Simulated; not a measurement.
# Mn3ZnN, HSE06: a self-consistent calculation at fixed positions

Program: an electronic-structure code (development build), plane waves with its own PAW datasets. The cell is strained, with displaced atoms. It was generated, and needn't be a real material.

## Input

Lengths are in Å, energies in eV and positions fractional. Keys for the starting density, mixing and convergence are left out.

```yaml
crystal:
  lattice:
    - [3.938548, -0.00095, 0.000171]
    - [-0.00095, 3.944402, -0.001876]
    - [0.000171, -0.001876, 3.942087]
  atoms:
    - { symbol: Mn, position: [0.951374, 0.515368, 0.529552] }
    - { symbol: Mn, position: [0.499437, 0.993226, 0.489719] }
    - { symbol: Mn, position: [0.517889, 0.536687, 0.026146] }
    - { symbol: Zn, position: [0.989468, 0.010413, 0.966656] }
    - { symbol: "N", position: [0.506131, 0.495409, 0.508535] }
kpoints:
  mp_grid: { grid: [3, 3, 3], shift: [0, 0, 0] }
magnetization:
  spin_polarized: false
scf:
  occupations: { method: fermi_dirac }
hamiltonian:
  pseudopotentials: { kind: paw }
  xc: hse06
basis:
  ecutwfc: 420
```

## Result

The hybrid ran on the mesh above. Its free energy and density were then corrected to a 5×5×5 mesh, by adding the change that a PBE run showed between the two meshes.

- Free energy: -15390.4121 eV per cell, -3078.0824 eV per atom (its zero depends on the PAW datasets)
- Valence electrons: 62
- k-points at the start of the run: 14
- Spin: not polarised

Electrons near each atom are the smooth valence density's integral over a sphere (radii in Å: Mn 1.40, Zn 1.40, N 1.02). The spheres may overlap, only waves up to 11 Å⁻¹ are summed, and the values aren't ionic charges.

| Atom | Electrons |
|---|---|
| Mn 1 | 15.12 |
| Mn 2 | 14.85 |
| Mn 3 | 14.86 |
| Zn 4 | 11.33 |
| N 5 | 5.18 |

Long-wave Fourier components of the smooth valence density, as its integral over the cell times exp(-iG·r), in electrons:

| h k l | d, Å | Re | Im |
|---|---|---|---|
| 0 1 0 | 3.944 | -5.88 | 3.70 |
| 0 0 1 | 3.942 | -6.35 | 1.68 |
| 1 0 0 | 3.938 | -6.69 | 5.76 |
| 0 1 -1 | 2.790 | 0.91 | -0.21 |
| 1 -1 0 | 2.788 | 1.92 | -1.53 |
| 0 1 1 | 2.787 | 1.61 | 1.10 |
| 1 1 0 | 2.786 | 0.93 | -5.94 |
| 1 0 1 | 2.786 | 1.36 | 4.10 |
| 1 0 -1 | 2.786 | 2.39 | -7.00 |
| 1 -1 1 | 2.277 | 29.3 | 4.32 |
| 1 1 -1 | 2.276 | 28.8 | 0.06 |
| 1 -1 -1 | 2.275 | 28.0 | 5.66 |
| 1 1 1 | 2.275 | 28.5 | -1.30 |
| 0 2 0 | 1.972 | 29.4 | -4.73 |

This state isn't known to be the ground state.
